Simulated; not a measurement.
# Co4B12V4, r2SCAN: a self-consistent calculation at fixed positions

Program: an electronic-structure code (development build), plane waves with its own PAW datasets. The cell is strained, with displaced atoms. It was generated, and needn't be a real material.

## Input

Lengths are in Å, energies in eV and positions fractional. Keys for the starting density, mixing and convergence are left out.

```yaml
crystal:
  lattice:
    - [3.14608, 0.026864, 0.00526]
    - [1.495497, -9.004943, 0.018173]
    - [-0.010311, 0.010557, -6.190799]
  atoms:
    - { symbol: Co, position: [0.210011, 0.591718, 0.367014] }
    - { symbol: Co, position: [0.231788, 0.577754, 0.85818] }
    - { symbol: Co, position: [0.766829, 0.411985, 0.121967] }
    - { symbol: Co, position: [0.785263, 0.417221, 0.591941] }
    - { symbol: B, position: [0.674566, 0.700439, 0.370897] }
    - { symbol: B, position: [0.657436, 0.711472, 0.868128] }
    - { symbol: B, position: [0.374686, 0.316103, 0.130452] }
    - { symbol: B, position: [0.337298, 0.289022, 0.596942] }
    - { symbol: V, position: [0.87849, 0.146786, 0.336697] }
    - { symbol: V, position: [0.927628, 0.139912, 0.886316] }
    - { symbol: V, position: [0.079265, 0.846445, 0.12793] }
    - { symbol: V, position: [0.041518, 0.868472, 0.599794] }
    - { symbol: B, position: [0.349051, 0.366804, 0.373152] }
    - { symbol: B, position: [0.276356, 0.339021, 0.918713] }
    - { symbol: B, position: [0.678109, 0.646318, 0.091575] }
    - { symbol: B, position: [0.704078, 0.651414, 0.635739] }
    - { symbol: B, position: [0.479873, 0.929671, 0.397893] }
    - { symbol: B, position: [0.582907, 0.943476, 0.854795] }
    - { symbol: B, position: [0.465436, 0.055146, 0.110168] }
    - { symbol: B, position: [0.436352, 0.048466, 0.625067] }
kpoints:
  mp_grid: { grid: [6, 2, 3], shift: [0.0, 0.5, 0.5] }
magnetization:
  spin_polarized: false
scf:
  occupations: { method: fermi_dirac }
  lower_state_search: "off"
hamiltonian:
  pseudopotentials: { kind: paw }
  xc: r2scan
basis:
  ecutwfc: 500
```

## Result

- Free energy: -34073.3831 eV per cell, -1703.6692 eV per atom (its zero depends on the PAW datasets)
- Energy extrapolated to zero smearing: -34073.2343 eV per cell
- Valence electrons: 156
- k-points at the start of the run: 18
- Spin: not polarised

Electrons near each atom are the smooth valence density's integral over a sphere (radii in Å: Co 1.39, B 1.15, V 1.40). The spheres may overlap, only waves up to 11 Å⁻¹ are summed, and the values aren't ionic charges.

| Atom | Electrons |
|---|---|
| Co 1 | 17.60 |
| Co 2 | 17.37 |
| Co 3 | 17.93 |
| Co 4 | 17.41 |
| B 5 | 3.57 |
| B 6 | 3.75 |
| B 7 | 4.55 |
| B 8 | 3.27 |
| V 9 | 12.31 |
| V 10 | 12.45 |
| V 11 | 12.31 |
| V 12 | 12.71 |
| B 13 | 3.70 |
| B 14 | 3.49 |
| B 15 | 3.40 |
| B 16 | 3.44 |
| B 17 | 3.17 |
| B 18 | 3.12 |
| B 19 | 3.01 |
| B 20 | 3.16 |

Long-wave Fourier components of the smooth valence density, as its integral over the cell times exp(-iG·r), in electrons:

| h k l | d, Å | Re | Im |
|---|---|---|---|
| 0 1 0 | 9.017 | -25.4 | 0.27 |
| 0 0 1 | 6.191 | -0.89 | -5.39 |
| 0 1 -1 | 5.112 | 3.53 | -3.78 |
| 0 1 1 | 5.096 | -0.67 | -1.98 |
| 0 2 0 | 4.509 | 16.1 | 0.87 |
| 0 2 -1 | 3.651 | -4.16 | -8.46 |
| 0 2 1 | 3.639 | -0.42 | 0.35 |
| 1 0 0 | 3.108 | 27.5 | 3.50 |
| 0 0 2 | 3.095 | 3.10 | 0.02 |
| 1 1 0 | 3.090 | 37.1 | 3.67 |
| 0 3 0 | 3.006 | -15.5 | -0.32 |
| 0 1 -2 | 2.931 | 1.49 | -0.76 |
| 0 1 2 | 2.925 | -5.12 | -2.97 |
| 1 -1 0 | 2.807 | -20.2 | -0.09 |

This state isn't known to be the ground state.
